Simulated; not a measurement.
# Pt3Zn, PBE: a self-consistent calculation at fixed positions

Program: an electronic-structure code (development build), plane waves with its own PAW datasets. The cell is a slab in vacuum. It was generated, and needn't be a real material.

## Input

Lengths are in Å, energies in eV and positions fractional. Keys for the starting density, mixing and convergence are left out.

```yaml
crystal:
  lattice:
    - [3.939977, 0.0, 0.0]
    - [0.214844, 5.57102, 0.0]
    - [0.0, 0.0, 11.910425]
  atoms:
    - { symbol: Pt, position: [0.493486, 0.390449, 0.053426] }
    - { symbol: Pt, position: [0.978028, 0.085278, 0.185112] }
    - { symbol: Pt, position: [0.397494, 0.859281, 0.059254] }
    - { symbol: Zn, position: [0.054417, 0.637701, 0.166934] }
kpoints:
  mp_grid: { grid: [5, 3, 1], shift: [0.5, 0.5, 0.0] }
magnetization:
  spin_polarized: false
scf:
  occupations: { method: gaussian, width: 0.0181 }
  lower_state_search: "off"
hamiltonian:
  pseudopotentials: { kind: paw }
  xc: pbe
basis:
  ecutwfc: 420
```

## Result

- Free energy: -40883.2499 eV per cell, -10220.8125 eV per atom (its zero depends on the PAW datasets)
- Energy extrapolated to zero smearing: -40883.2492 eV per cell
- Valence electrons: 66
- k-points at the start of the run: 8
- Spin: not polarised

Electrons near each atom are the smooth valence density's integral over a sphere (radii in Å: Pt 1.40, Zn 1.40). The spheres may overlap, only waves up to 11 Å⁻¹ are summed, and the values aren't ionic charges.

| Atom | Electrons |
|---|---|
| Pt 1 | 16.71 |
| Pt 2 | 16.75 |
| Pt 3 | 16.90 |
| Zn 4 | 11.40 |

Long-wave Fourier components of the smooth valence density, as its integral over the cell times exp(-iG·r), in electrons:

| h k l | d, Å | Re | Im |
|---|---|---|---|
| 0 0 1 | 11.910 | 45.3 | -38.1 |
| 0 0 2 | 5.955 | 7.66 | -41.2 |
| 0 1 0 | 5.571 | 4.28 | 2.32 |
| 0 1 1 | 5.046 | 0.57 | -2.95 |
| 0 1 -1 | 5.046 | -1.29 | 8.33 |
| 0 1 2 | 4.068 | -3.66 | -0.36 |
| 0 1 -2 | 4.068 | -9.86 | 4.29 |
| 0 0 3 | 3.970 | -9.35 | -18.8 |
| 1 0 0 | 3.937 | -1.68 | -9.93 |
| 1 0 1 | 3.738 | -16.2 | -19.8 |
| 1 0 -1 | 3.738 | -8.00 | 2.65 |
| 1 0 2 | 3.284 | -34.4 | -7.11 |
| 1 0 -2 | 3.284 | -21.5 | -3.22 |
| 1 1 0 | 3.275 | 16.0 | -0.19 |

This state isn't known to be the ground state.
